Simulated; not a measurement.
# Pt4Cd4Sr4, RPBE: a self-consistent calculation at fixed positions

Program: an electronic-structure code (development build), plane waves with its own PAW datasets. The cell is a known structure type with other elements put in, at an estimated volume, with no exact symmetry. It was generated, and needn't be a real material.

## Input

Lengths are in Å, energies in eV and positions fractional. Keys for the starting density, mixing and convergence are left out.

```yaml
crystal:
  lattice:
    - [7.62001626, -0.00085564, 0.0126013]
    - [-0.00050574, 4.51200736, -0.01167025]
    - [0.01437089, -0.02251603, 8.68281748]
  atoms:
    - { symbol: Pt, position: [0.33337, 0.220044, 0.415999] }
    - { symbol: Pt, position: [0.224964, 0.786872, 0.907193] }
    - { symbol: Pt, position: [0.755002, 0.302256, 0.148454] }
    - { symbol: Pt, position: [0.742384, 0.745402, 0.59809] }
    - { symbol: Cd, position: [0.157854, 0.263155, 0.059051] }
    - { symbol: Cd, position: [0.355976, 0.716167, 0.580225] }
    - { symbol: Cd, position: [0.66025, 0.206142, 0.415074] }
    - { symbol: Cd, position: [0.87894, 0.752448, 0.945393] }
    - { symbol: Sr, position: [0.983819, 0.24889, 0.676052] }
    - { symbol: Sr, position: [0.457229, 0.742691, 0.210078] }
    - { symbol: Sr, position: [0.543499, 0.238063, 0.806408] }
    - { symbol: Sr, position: [0.938758, 0.711102, 0.313734] }
kpoints:
  mp_grid: { grid: [3, 4, 2], shift: [0.5, 0.0, 0.5] }
magnetization:
  spin_polarized: false
scf:
  occupations: { method: fermi_dirac }
  lower_state_search: "off"
hamiltonian:
  pseudopotentials: { kind: paw }
  xc: rpbe
basis:
  ecutwfc: 420
```

## Result

- Free energy: -97407.3861 eV per cell, -8117.2822 eV per atom (its zero depends on the PAW datasets)
- Energy extrapolated to zero smearing: -97407.3103 eV per cell
- Valence electrons: 192
- k-points at the start of the run: 12
- Spin: not polarised

Electrons near each atom are the smooth valence density's integral over a sphere (radii in Å: Pt 1.40, Cd 1.40, Sr 1.40). The spheres may overlap, only waves up to 11 Å⁻¹ are summed, and the values aren't ionic charges.

| Atom | Electrons |
|---|---|
| Pt 1 | 17.05 |
| Pt 2 | 16.98 |
| Pt 3 | 17.06 |
| Pt 4 | 17.02 |
| Cd 5 | 18.82 |
| Cd 6 | 18.84 |
| Cd 7 | 19.14 |
| Cd 8 | 18.79 |
| Sr 9 | 8.09 |
| Sr 10 | 8.12 |
| Sr 11 | 8.03 |
| Sr 12 | 8.18 |

Long-wave Fourier components of the smooth valence density, as its integral over the cell times exp(-iG·r), in electrons:

| h k l | d, Å | Re | Im |
|---|---|---|---|
| 0 0 1 | 8.683 | -3.80 | -4.54 |
| 1 0 0 | 7.620 | -3.81 | 4.87 |
| 1 0 1 | 5.737 | 46.0 | -3.59 |
| 1 0 -1 | 5.718 | 29.8 | -14.3 |
| 0 1 0 | 4.512 | -0.56 | 0.83 |
| 0 0 2 | 4.341 | 35.0 | -1.25 |
| 0 1 -1 | 4.012 | 32.6 | 0.79 |
| 0 1 1 | 3.995 | -38.6 | 6.05 |
| 1 -1 0 | 3.883 | -6.34 | -11.2 |
| 1 1 0 | 3.882 | 0.16 | 5.52 |
| 2 0 0 | 3.810 | -40.9 | 14.6 |
| 1 0 2 | 3.777 | 11.7 | -16.5 |
| 1 0 -2 | 3.767 | -1.63 | -10.2 |
| 1 -1 1 | 3.553 | -0.14 | -2.03 |

This state isn't known to be the ground state.
